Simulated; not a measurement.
# Li2NiTl, r2SCAN: a self-consistent calculation at fixed positions

Program: an electronic-structure code (development build), plane waves with its own PAW datasets. The cell is a known structure type with other elements put in, then strained and with its atoms displaced. It was generated, and needn't be a real material.

## Input

Lengths are in Å, energies in eV and positions fractional. Keys for the starting density, mixing and convergence are left out.

```yaml
crystal:
  lattice:
    - [0.018261, 3.139817, 3.160902]
    - [3.167455, -0.00617, 3.185332]
    - [3.140889, 3.137681, 0.020397]
  atoms:
    - { symbol: Li, position: [0.310103, 0.207398, 0.275191] }
    - { symbol: Ni, position: [0.725889, 0.650803, 0.849935] }
    - { symbol: Li, position: [0.472991, 0.52366, 0.484162] }
    - { symbol: Tl, position: [0.016188, 0.064903, 0.941703] }
kpoints:
  mp_grid: { grid: [5, 5, 5], shift: [0.0, 0.5, 0.5] }
magnetization:
  spin_polarized: false
scf:
  occupations: { method: gaussian, width: 0.0186 }
  lower_state_search: "off"
hamiltonian:
  pseudopotentials: { kind: paw }
  xc: r2scan
basis:
  ecutwfc: 500
```

## Result

- Free energy: -17713.2078 eV per cell, -4428.3020 eV per atom (its zero depends on the PAW datasets)
- Energy extrapolated to zero smearing: -17713.2075 eV per cell
- Valence electrons: 37
- k-points at the start of the run: 63
- Spin: not polarised

Electrons near each atom are the smooth valence density's integral over a sphere (radii in Å: Li 1.40, Ni 1.38, Tl 1.40). The spheres may overlap, only waves up to 11 Å⁻¹ are summed, and the values aren't ionic charges.

| Atom | Electrons |
|---|---|
| Li 1 | 2.95 |
| Ni 2 | 17.78 |
| Li 3 | 2.83 |
| Tl 4 | 11.63 |

Long-wave Fourier components of the smooth valence density, as its integral over the cell times exp(-iG·r), in electrons:

| h k l | d, Å | Re | Im |
|---|---|---|---|
| 0 1 0 | 3.659 | -2.60 | 7.06 |
| 1 1 1 | 3.650 | 8.94 | -14.1 |
| 1 0 0 | 3.622 | 3.17 | 11.5 |
| 0 0 1 | 3.618 | 14.1 | 12.7 |
| 1 1 0 | 3.163 | -3.57 | -13.1 |
| 0 1 1 | 3.145 | -6.72 | -0.52 |
| 1 0 1 | 3.142 | -5.19 | 9.82 |
| 1 2 1 | 2.246 | 15.3 | 5.55 |
| 0 1 -1 | 2.230 | 9.74 | 7.89 |
| 2 1 1 | 2.228 | 18.1 | 1.77 |
| 1 -1 0 | 2.226 | 17.2 | -4.28 |
| 1 1 2 | 2.220 | 17.4 | -4.55 |
| 1 0 -1 | 2.214 | 15.1 | 5.70 |
| 1 2 0 | 1.914 | 10.4 | -2.85 |

This state isn't known to be the ground state.
